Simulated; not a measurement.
# Hg2La2Cs2Se6, PBEsol: a self-consistent calculation at fixed positions

Program: an electronic-structure code (development build), plane waves with its own PAW datasets. The cell is a slab in vacuum. It was generated, and needn't be a real material.

## Input

Lengths are in Å, energies in eV and positions fractional. Keys for the starting density, mixing and convergence are left out.

```yaml
crystal:
  lattice:
    - [14.011682, 0.0, 0.0]
    - [0.69418, 4.338545, 0.0]
    - [0.0, 0.0, 22.70117751]
  atoms:
    - { symbol: Hg, position: [0.70062, 0.489723, 0.39800452] }
    - { symbol: Hg, position: [0.091462, 0.340581, 0.50720953] }
    - { symbol: La, position: [0.909588, 0.871464, 0.45023171] }
    - { symbol: La, position: [0.23741, 0.698525, 0.59415501] }
    - { symbol: Cs, position: [0.551185, 0.040674, 0.53192319] }
    - { symbol: Cs, position: [0.216817, 0.77077, 0.37442992] }
    - { symbol: Se, position: [0.764744, 0.460082, 0.49995853] }
    - { symbol: Se, position: [0.272293, 0.206255, 0.49313555] }
    - { symbol: Se, position: [0.002876, 0.296021, 0.39259223] }
    - { symbol: Se, position: [0.506421, 0.582896, 0.39226109] }
    - { symbol: Se, position: [0.440933, 0.609374, 0.62557008] }
    - { symbol: Se, position: [0.017291, 0.831287, 0.55094408] }
kpoints:
  mp_grid: { grid: [2, 4, 1], shift: [0.0, 0.0, 0.0] }
magnetization:
  spin_polarized: false
scf:
  occupations: { method: fermi_dirac }
  lower_state_search: "off"
hamiltonian:
  pseudopotentials: { kind: paw }
  xc: pbesol
efield:
  axis: 3
  dipole_correction: true
basis:
  ecutwfc: 420
```

## Result

- Free energy: -83383.8880 eV per cell, -6948.6573 eV per atom (its zero depends on the PAW datasets)
- Energy extrapolated to zero smearing: -83383.8125 eV per cell
- Valence electrons: 176
- k-points at the start of the run: 6
- Spin: not polarised

Electrons near each atom are the smooth valence density's integral over a sphere (radii in Å: Hg 1.40, La 1.40, Cs 1.40, Se 1.40). The spheres may overlap, only waves up to 11 Å⁻¹ are summed, and the values aren't ionic charges.

| Atom | Electrons |
|---|---|
| Hg 1 | 18.55 |
| Hg 2 | 18.72 |
| La 3 | 8.24 |
| La 4 | 8.15 |
| Cs 5 | 6.68 |
| Cs 6 | 6.68 |
| Se 7 | 15.00 |
| Se 8 | 14.98 |
| Se 9 | 15.06 |
| Se 10 | 14.73 |
| Se 11 | 14.87 |
| Se 12 | 15.15 |

Long-wave Fourier components of the smooth valence density, as its integral over the cell times exp(-iG·r), in electrons:

| h k l | d, Å | Re | Im |
|---|---|---|---|
| 0 0 1 | 22.701 | -152 | -17.0 |
| 1 0 0 | 13.836 | 13.5 | -9.08 |
| 1 0 1 | 11.814 | -0.72 | 1.11 |
| 1 0 -1 | 11.814 | -34.0 | 13.3 |
| 0 0 2 | 11.351 | 94.3 | 25.2 |
| 1 0 2 | 8.775 | -0.92 | 3.11 |
| 1 0 -2 | 8.775 | 52.6 | -10.1 |
| 0 0 3 | 7.567 | -30.8 | -20.3 |
| 2 0 0 | 6.918 | 13.8 | -15.3 |
| 1 0 3 | 6.639 | -5.49 | 1.52 |
| 1 0 -3 | 6.639 | -59.1 | 1.82 |
| 2 0 1 | 6.617 | -19.8 | 18.0 |
| 2 0 -1 | 6.617 | 1.82 | 11.7 |
| 2 0 2 | 5.907 | 10.4 | -18.3 |

This state isn't known to be the ground state.
